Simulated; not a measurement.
# RbAlI3Br, a composed functional: a self-consistent calculation at fixed positions

Program: an electronic-structure code (development build), plane waves with its own PAW datasets. The cell is a crystal's, with a point defect. It was generated, and needn't be a real material.

## Input

Lengths are in Å, energies in eV and positions fractional. Keys for the starting density, mixing and convergence are left out.

```yaml
crystal:
  lattice:
    - [4.834974, 0.116229, 0.090942]
    - [0.116229, 4.667453, -0.125318]
    - [0.15675, -0.216002, 8.347736]
  atoms:
    - { symbol: Rb, position: [0.443639, 0.578723, 0.487759] }
    - { symbol: Al, position: [0.945941, 0.978665, 0.99063] }
    - { symbol: I, position: [0.487871, 0.017647, 0.97665] }
    - { symbol: I, position: [0.986092, 0.507513, 0.010563] }
    - { symbol: I, position: [0.992354, 0.992419, 0.292642] }
    - { symbol: Br, position: [0.006915, 0.039651, 0.710961] }
kpoints:
  mp_grid: { grid: [2, 3, 1], shift: [0, 0, 0] }
magnetization:
  spin_polarized: false
scf:
  occupations: { method: fermi_dirac }
hamiltonian:
  pseudopotentials: { kind: paw }
  xc:
    exchange: pbe
    correlation: pbe
    exx: { coeff: 0.186, omega: 0.241 }
basis:
  ecutwfc: 420
```

## Result

The hybrid ran on the mesh above. Its free energy and density were then corrected to a 4×4×2 mesh, by adding the change that a PBE run showed between the two meshes.

- Free energy: -29141.5602 eV per cell, -4856.9267 eV per atom (its zero depends on the PAW datasets)
- Valence electrons: 70
- k-points at the start of the run: 4
- Spin: not polarised

Electrons near each atom are the smooth valence density's integral over a sphere (radii in Å: Rb 1.40, Al 1.40, I 1.40, Br 1.40). The spheres may overlap, only waves up to 11 Å⁻¹ are summed, and the values aren't ionic charges.

| Atom | Electrons |
|---|---|
| Rb 1 | 7.46 |
| Al 2 | 3.22 |
| I 3 | 15.47 |
| I 4 | 15.52 |
| I 5 | 15.25 |
| Br 6 | 6.22 |

Long-wave Fourier components of the smooth valence density, as its integral over the cell times exp(-iG·r), in electrons:

| h k l | d, Å | Re | Im |
|---|---|---|---|
| 0 0 1 | 8.334 | 20.1 | -8.30 |
| 1 0 0 | 4.828 | 14.1 | -1.06 |
| 0 1 0 | 4.658 | 14.1 | 1.75 |
| 1 0 1 | 4.251 | 2.91 | -7.72 |
| 0 0 2 | 4.167 | 16.7 | 7.43 |
| 0 1 -1 | 4.163 | -0.55 | 1.67 |
| 1 0 -1 | 4.108 | 1.16 | 12.5 |
| 0 1 1 | 3.976 | 3.43 | -7.98 |
| 1 1 0 | 3.440 | -2.51 | -0.24 |
| 1 -1 0 | 3.271 | -3.77 | 0.80 |
| 1 0 2 | 3.218 | -15.3 | -2.63 |
| 1 1 -1 | 3.193 | -30.5 | 9.30 |
| 0 1 -2 | 3.193 | -15.2 | -6.03 |
| 1 1 1 | 3.167 | -26.9 | -7.51 |

This state isn't known to be the ground state.
